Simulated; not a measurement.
# In2Fe2O6, PBE +U: a self-consistent calculation at fixed positions

Program: an electronic-structure code (development build), plane waves with its own PAW datasets. The cell matches entry 2009424 of the Crystallography Open Database, at 1.006 times its volume per atom.

## Input

Lengths are in Å, energies in eV and positions fractional. Keys for the starting density, mixing and convergence are left out.

```yaml
crystal:
  lattice:
    - [3.333382, 0.0, 0.0]
    - [-1.666691, 2.886797, 0.0]
    - [0.0, 0.0, 12.198353]
  atoms:
    - { symbol: In, position: [0.0, 0.0, 0.0] }
    - { symbol: In, position: [0.0, 0.0, 0.5] }
    - { symbol: Fe, position: [0.66667, 0.33333, 0.25], spin: 4.0 }
    - { symbol: Fe, position: [0.33333, 0.66667, 0.75], spin: -4.0 }
    - { symbol: O, position: [0.66667, 0.33333, 0.085] }
    - { symbol: O, position: [0.33333, 0.66667, 0.585] }
    - { symbol: O, position: [0.66667, 0.33333, 0.415] }
    - { symbol: O, position: [0.33333, 0.66667, 0.915] }
    - { symbol: O, position: [0.0, 0.0, 0.25] }
    - { symbol: O, position: [0.0, 0.0, 0.75] }
kpoints:
  mp_grid: { grid: [6, 6, 2], shift: [0.0, 0.0, 0.0] }
magnetization:
  spin_polarized: true
scf:
  occupations: { method: cold, width: 0.0453 }
hamiltonian:
  pseudopotentials: { kind: paw }
  xc: pbe
  hubbard:
    projectors: all-electron-ortho-atomic
    sites:
      - { species: Fe, l: d, u_eff: 2.81 }
      - { species: O, l: p, u_eff: 0.0 }
    v: [{ species: [Fe, O], l: [d, p], v: 0.83, r_cut: 2.309 }]
basis:
  ecutwfc: 420
```

## Result

- Free energy: -23558.3384 eV per cell, -2355.8338 eV per atom (its zero depends on the PAW datasets)
- Energy extrapolated to zero smearing: -23558.3384 eV per cell
- Valence electrons: 94
- k-points at the start of the run: 14
- Spin: collinear
- Total spin moment of the cell: about 0.0 μB

Electrons near each atom are the smooth valence density's integral over a sphere (radii in Å: In 1.40, Fe 1.40, O 0.95). The spheres may overlap, only waves up to 11 Å⁻¹ are summed, and the values aren't ionic charges. The spin moments are the program's own, from other spheres that don't overlap.

| Atom | Electrons | Spin moment, μB |
|---|---|---|
| In 1 | 11.64 | 0.00 |
| In 2 | 11.64 | 0.00 |
| Fe 3 | 15.96 | 3.75 |
| Fe 4 | 15.96 | -3.75 |
| O 5 | 5.71 | 0.10 |
| O 6 | 5.71 | -0.10 |
| O 7 | 5.71 | 0.10 |
| O 8 | 5.71 | -0.10 |
| O 9 | 5.75 | 0.39 |
| O 10 | 5.75 | -0.39 |

Long-wave Fourier components of the smooth valence density, as its integral over the cell times exp(-iG·r), in electrons:

| h k l | d, Å | Re | Im |
|---|---|---|---|
| 0 0 2 | 6.099 | -7.01 | 0.00 |
| 0 0 4 | 3.050 | 37.0 | 0.00 |
| 0 1 0 | 2.887 | 3.68 | 0.00 |
| 1 0 0 | 2.887 | 3.68 | 0.00 |
| 1 -1 0 | 2.887 | 3.68 | 0.00 |
| 0 1 1 | 2.809 | -26.4 | 0.00 |
| 0 1 -1 | 2.809 | 26.4 | 0.00 |
| 1 0 1 | 2.809 | 26.4 | 0.00 |
| 1 0 -1 | 2.809 | -26.4 | 0.00 |
| 1 -1 1 | 2.809 | -26.4 | 0.00 |
| 1 -1 -1 | 2.809 | 26.4 | 0.00 |
| 0 1 2 | 2.609 | 11.4 | 0.00 |
| 0 1 -2 | 2.609 | 11.4 | 0.00 |
| 1 0 2 | 2.609 | 11.4 | 0.00 |

This state isn't known to be the ground state.
